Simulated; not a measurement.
# La4Au4Ge4, LDA: a self-consistent calculation at fixed positions

Program: an electronic-structure code (development build), plane waves with its own PAW datasets. The cell is strained, with displaced atoms. It was generated, and needn't be a real material.

## Input

Lengths are in Å, energies in eV and positions fractional. Keys for the starting density, mixing and convergence are left out.

```yaml
crystal:
  lattice:
    - [6.726816, 3.914948, 0.047905]
    - [-2.237098, 3.905987, -0.006602]
    - [0.049843, 0.014835, 8.335575]
  atoms:
    - { symbol: La, position: [0.003154, 0.005727, 0.011801] }
    - { symbol: La, position: [0.50952, 0.436732, 0.002227] }
    - { symbol: La, position: [0.018713, 0.008061, 0.511261] }
    - { symbol: La, position: [0.495866, 0.477358, 0.527721] }
    - { symbol: Au, position: [0.171431, 0.498627, 0.24187] }
    - { symbol: Au, position: [0.666844, 0.006975, 0.250656] }
    - { symbol: Au, position: [0.335845, 0.979379, 0.765819] }
    - { symbol: Au, position: [0.834696, 0.465119, 0.761878] }
    - { symbol: Ge, position: [0.176257, 0.509386, 0.787909] }
    - { symbol: Ge, position: [0.665075, 0.993463, 0.770417] }
    - { symbol: Ge, position: [0.332175, 0.019999, 0.27418] }
    - { symbol: Ge, position: [0.841061, 0.510948, 0.270467] }
kpoints:
  mp_grid: { grid: [3, 4, 2], shift: [0.0, 0.0, 0.5] }
magnetization:
  spin_polarized: false
scf:
  occupations: { method: fermi_dirac, width: 0.0377 }
  lower_state_search: "off"
hamiltonian:
  pseudopotentials: { kind: paw }
  xc: lda
basis:
  ecutwfc: 420
```

## Result

- Free energy: -92637.1466 eV per cell, -7719.7622 eV per atom (its zero depends on the PAW datasets)
- Energy extrapolated to zero smearing: -92637.1353 eV per cell
- Valence electrons: 176
- k-points at the start of the run: 12
- Spin: not polarised

Electrons near each atom are the smooth valence density's integral over a sphere (radii in Å: La 1.40, Au 1.40, Ge 1.40). The spheres may overlap, only waves up to 11 Å⁻¹ are summed, and the values aren't ionic charges.

| Atom | Electrons |
|---|---|
| La 1 | 8.17 |
| La 2 | 8.20 |
| La 3 | 8.12 |
| La 4 | 8.13 |
| Au 5 | 17.98 |
| Au 6 | 17.94 |
| Au 7 | 18.03 |
| Au 8 | 17.95 |
| Ge 9 | 13.10 |
| Ge 10 | 13.13 |
| Ge 11 | 13.09 |
| Ge 12 | 13.02 |

Long-wave Fourier components of the smooth valence density, as the integral over the cell of the density times exp(-iG·r), in electrons:

| h k l | d, Å | Re | Im |
|---|---|---|---|
| 0 0 1 | 8.335 | 5.20 | 1.10 |
| 1 0 0 | 7.782 | -0.79 | -1.93 |
| 1 0 1 | 5.723 | 0.39 | -3.10 |
| 1 0 -1 | 5.654 | 1.08 | 1.79 |
| 0 1 0 | 4.501 | 0.75 | -5.76 |
| 0 0 2 | 4.168 | -76.5 | 14.0 |
| 0 1 -1 | 3.966 | -0.51 | -0.66 |
| 0 1 1 | 3.956 | -2.65 | -1.56 |
| 1 1 0 | 3.908 | -24.5 | 1.88 |
| 2 0 0 | 3.891 | -27.9 | -0.15 |
| 1 -1 0 | 3.885 | -30.6 | -1.09 |
| 1 0 2 | 3.693 | 2.73 | -0.70 |
| 1 0 -2 | 3.655 | -0.64 | -0.89 |
| 1 1 1 | 3.543 | 11.9 | 12.5 |

This state isn't known to be the ground state.
